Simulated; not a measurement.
# Se2O8Ir2, PBEsol with on-site exact exchange: a self-consistent calculation at fixed positions

Program: an electronic-structure code (development build), plane waves with its own PAW datasets. The cell is a known structure type with other elements put in, at an estimated volume. It was generated, and needn't be a real material.

## Input

Lengths are in Å, energies in eV and positions fractional. Keys for the starting density, mixing and convergence are left out.

```yaml
crystal:
  lattice:
    - [3.69194935, 3.69194935, 7.38389871]
    - [-3.69194935, 3.69194935, 0.0]
    - [3.69194935, 3.69194935, 0.0]
  atoms:
    - { symbol: Se, position: [0.0, 0.0, 0.0] }
    - { symbol: Se, position: [0.5, 0.5, 0.0] }
    - { symbol: O, position: [0.38, 0.5, 0.88] }
    - { symbol: O, position: [0.88, 0.0, 0.88] }
    - { symbol: O, position: [0.38, 0.5, 0.36] }
    - { symbol: O, position: [0.88, 0.0, 0.36] }
    - { symbol: O, position: [0.12, 0.24, 0.88] }
    - { symbol: O, position: [0.62, 0.74, 0.88] }
    - { symbol: O, position: [0.12, 0.76, 0.88] }
    - { symbol: O, position: [0.62, 0.26, 0.88] }
    - { symbol: Ir, position: [0.25, 0.5, 0.75], spin: 1.0 }
    - { symbol: Ir, position: [0.75, 0.0, 0.75], spin: -1.0 }
kpoints:
  mp_grid: { grid: [3, 4, 4], shift: [0.0, 0.5, 0.5] }
magnetization:
  spin_polarized: true
scf:
  occupations: { method: fermi_dirac, width: 0.0126 }
hamiltonian:
  pseudopotentials: { kind: paw }
  xc: pbesol
  hubbard:
    projectors: all-electron-ortho-atomic
    sites: [{ species: Ir, l: d, exx: { coeff: 0.24 } }]
basis:
  ecutwfc: 420
```

## Result

- Free energy: -38875.7361 eV per cell, -3239.6447 eV per atom (its zero depends on the PAW datasets)
- Energy extrapolated to zero smearing: -38875.7348 eV per cell
- Valence electrons: 114
- k-points at the start of the run: 12
- Spin: collinear
- Total spin moment of the cell: about 0.1 μB

Electrons near each atom are the smooth valence density's integral over a sphere (radii in Å: Se 1.40, O 0.95, Ir 1.40). The spheres may overlap, only waves up to 11 Å⁻¹ are summed, and the values aren't ionic charges. The spin moments are the program's own, from other spheres that don't overlap.

| Atom | Electrons | Spin moment, μB |
|---|---|---|
| Se 1 | 20.54 | 0.00 |
| Se 2 | 20.54 | 0.00 |
| O 3 | 6.35 | 0.01 |
| O 4 | 6.35 | -0.01 |
| O 5 | 6.35 | 0.01 |
| O 6 | 6.35 | -0.01 |
| O 7 | 6.35 | 0.01 |
| O 8 | 6.35 | -0.01 |
| O 9 | 6.35 | 0.01 |
| O 10 | 6.35 | -0.01 |
| Ir 11 | 19.13 | 0.22 |
| Ir 12 | 19.13 | -0.18 |

Long-wave Fourier components of the smooth valence density, as its integral over the cell times exp(-iG·r), in electrons:

| h k l | d, Å | Re | Im |
|---|---|---|---|
| 0 0 1 | 4.263 | 41.4 | 38.7 |
| 1 1 0 | 4.263 | 41.4 | 38.7 |
| 1 -1 0 | 4.263 | 41.4 | 38.7 |
| 2 0 1 | 4.263 | 41.4 | -38.7 |
| 2 0 0 | 3.692 | 3.04 | 0.00 |
| 1 1 1 | 3.692 | 3.04 | 0.00 |
| 1 -1 1 | 3.692 | 3.04 | 0.00 |
| 3 1 1 | 2.611 | 36.5 | 0.00 |
| 3 -1 1 | 2.611 | 36.5 | 0.00 |
| 1 1 -1 | 2.611 | 36.5 | 0.00 |
| 1 -1 -1 | 2.611 | 36.5 | 0.00 |
| 2 0 2 | 2.611 | 36.6 | 0.00 |
| 0 2 0 | 2.611 | 36.5 | 0.00 |
| 2 0 -1 | 2.226 | 7.68 | 3.77 |

This state isn't known to be the ground state.
